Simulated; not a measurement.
# SrFeO2, PBE +U: a self-consistent calculation at fixed positions

Program: an electronic-structure code (development build), plane waves with its own PAW datasets. The cell is strained, with displaced atoms. It was generated, and needn't be a real material.

## Input

Lengths are in Å, energies in eV and positions fractional. Keys for the starting density, mixing and convergence are left out.

```yaml
crystal:
  lattice:
    - [3.878381, -0.04188, -0.087685]
    - [-0.04188, 4.077505, 0.021415]
    - [-0.076342, 0.018645, 3.474121]
  atoms:
    - { symbol: Sr, position: [0.508376, 0.530182, 0.499322] }
    - { symbol: Fe, position: [0.002658, 0.003275, 0.991822] }
    - { symbol: O, position: [0.531265, 0.005657, 0.051656] }
    - { symbol: O, position: [0.029421, 0.517405, 0.065743] }
kpoints:
  mp_grid: { grid: [5, 5, 5], shift: [0.0, 0.0, 0.0] }
magnetization:
  spin_polarized: true
scf:
  occupations: { method: fermi_dirac }
hamiltonian:
  pseudopotentials: { kind: paw }
  xc: pbe
  hubbard:
    projectors: all-electron-ortho-atomic
    sites: [{ species: Fe, l: d, u_eff: 4.17 }]
    double_counting: amf
basis:
  ecutwfc: 420
```

## Result

- Free energy: -9163.9426 eV per cell, -2290.9856 eV per atom (its zero depends on the PAW datasets)
- Energy extrapolated to zero smearing: -9163.9426 eV per cell
- Valence electrons: 38
- k-points at the start of the run: 63
- Spin: collinear
- Total spin moment of the cell: about 0.0 μB

Electrons near each atom are the smooth valence density's integral over a sphere (radii in Å: Sr 1.40, Fe 1.40, O 0.95). The spheres may overlap, only waves up to 11 Å⁻¹ are summed, and the values aren't ionic charges. The spin moments are the program's own, from other spheres that don't overlap.

| Atom | Electrons | Spin moment, μB |
|---|---|---|
| Sr 1 | 8.18 | 0.00 |
| Fe 2 | 15.83 | 0.01 |
| O 3 | 5.72 | 0.05 |
| O 4 | 5.68 | -0.04 |

Eigenvalues of the Hubbard occupation matrices (spin up; spin down):

- Fe 2 3d: 0.05 0.23 0.93 0.99 0.99; 0.07 0.22 0.92 0.99 0.99

Long-wave Fourier components of the smooth valence density, as its integral over the cell times exp(-iG·r), in electrons:

| h k l | d, Å | Re | Im |
|---|---|---|---|
| 0 1 0 | 4.077 | 6.76 | 1.32 |
| 1 0 0 | 3.875 | 6.66 | 0.19 |
| 0 0 1 | 3.471 | 15.9 | -2.98 |
| 1 -1 0 | 2.838 | 6.63 | 1.68 |
| 1 1 0 | 2.780 | 6.67 | 0.85 |
| 0 1 1 | 2.656 | 14.7 | 0.20 |
| 1 0 -1 | 2.645 | 14.3 | -0.53 |
| 0 1 -1 | 2.630 | 14.3 | -1.56 |
| 1 0 1 | 2.530 | 13.6 | -0.10 |
| 1 -1 -1 | 2.241 | -0.41 | -2.58 |
| 1 1 -1 | 2.197 | -0.46 | -0.84 |
| 1 -1 1 | 2.156 | 0.37 | 3.27 |
| 1 1 1 | 2.144 | 0.97 | 4.70 |
| 0 2 0 | 2.038 | 17.0 | -2.15 |

A later search on this cell and these settings reached a state 2.4 meV per atom lower, so the state above isn't the ground state.
